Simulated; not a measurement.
# K4AgGe2, revPBE: a self-consistent calculation at fixed positions

Program: an electronic-structure code (development build), plane waves with its own PAW datasets. The cell is a crystal's, with a point defect. It was generated, and needn't be a real material.

## Input

Lengths are in Å, energies in eV and positions fractional. Keys for the starting density, mixing and convergence are left out.

```yaml
crystal:
  lattice:
    - [4.828446, 4.127193, -0.061721]
    - [4.756005, -4.035965, 0.166263]
    - [-0.062885, 0.172707, -6.247808]
  atoms:
    - { symbol: K, position: [0.645459, 0.983329, 0.759856] }
    - { symbol: K, position: [0.317084, 0.05254, 0.236157] }
    - { symbol: K, position: [0.976445, 0.660161, 0.251094] }
    - { symbol: K, position: [0.042942, 0.296766, 0.746922] }
    - { symbol: Ag, position: [0.479065, 0.534173, 0.5261] }
    - { symbol: Ge, position: [0.247736, 0.758332, 0.743017] }
    - { symbol: Ge, position: [0.782745, 0.24374, 0.211994] }
kpoints:
  mp_grid: { grid: [3, 3, 3], shift: [0.0, 0.0, 0.0] }
magnetization:
  spin_polarized: false
scf:
  occupations: { method: tetrahedron }
  lower_state_search: "off"
hamiltonian:
  pseudopotentials: { kind: paw }
  xc: revpbe
basis:
  ecutwfc: 420
```

## Result

- Free energy: -22355.8834 eV per cell, -3193.6976 eV per atom (its zero depends on the PAW datasets)
- Valence electrons: 83
- k-points at the start of the run: 14
- Spin: not polarised

Electrons near each atom are the smooth valence density's integral over a sphere (radii in Å: K 1.40, Ag 1.40, Ge 1.40). The spheres may overlap, only waves up to 11 Å⁻¹ are summed, and the values aren't ionic charges.

| Atom | Electrons |
|---|---|
| K 1 | 7.87 |
| K 2 | 7.85 |
| K 3 | 7.88 |
| K 4 | 7.85 |
| Ag 5 | 18.15 |
| Ge 6 | 12.93 |
| Ge 7 | 12.63 |

Long-wave Fourier components of the smooth valence density, as its integral over the cell times exp(-iG·r), in electrons:

| h k l | d, Å | Re | Im |
|---|---|---|---|
| 1 0 0 | 6.269 | -7.19 | -4.33 |
| 0 0 1 | 6.239 | -13.6 | 3.16 |
| 0 1 0 | 6.151 | -7.20 | 1.13 |
| 1 1 0 | 4.791 | 22.4 | -4.44 |
| 0 1 -1 | 4.509 | 30.8 | -6.27 |
| 1 0 1 | 4.487 | 29.9 | -1.11 |
| 1 0 -1 | 4.360 | 0.51 | 11.1 |
| 0 1 1 | 4.263 | 1.56 | -6.89 |
| 1 -1 0 | 4.076 | -14.6 | 6.74 |
| 1 1 -1 | 3.840 | -12.6 | -2.79 |
| 1 1 1 | 3.761 | -12.8 | 4.21 |
| 1 -1 1 | 3.503 | -34.0 | -3.04 |
| 1 -1 -1 | 3.329 | 3.68 | -5.45 |
| 2 0 0 | 3.135 | -1.52 | 4.73 |

This state isn't known to be the ground state.
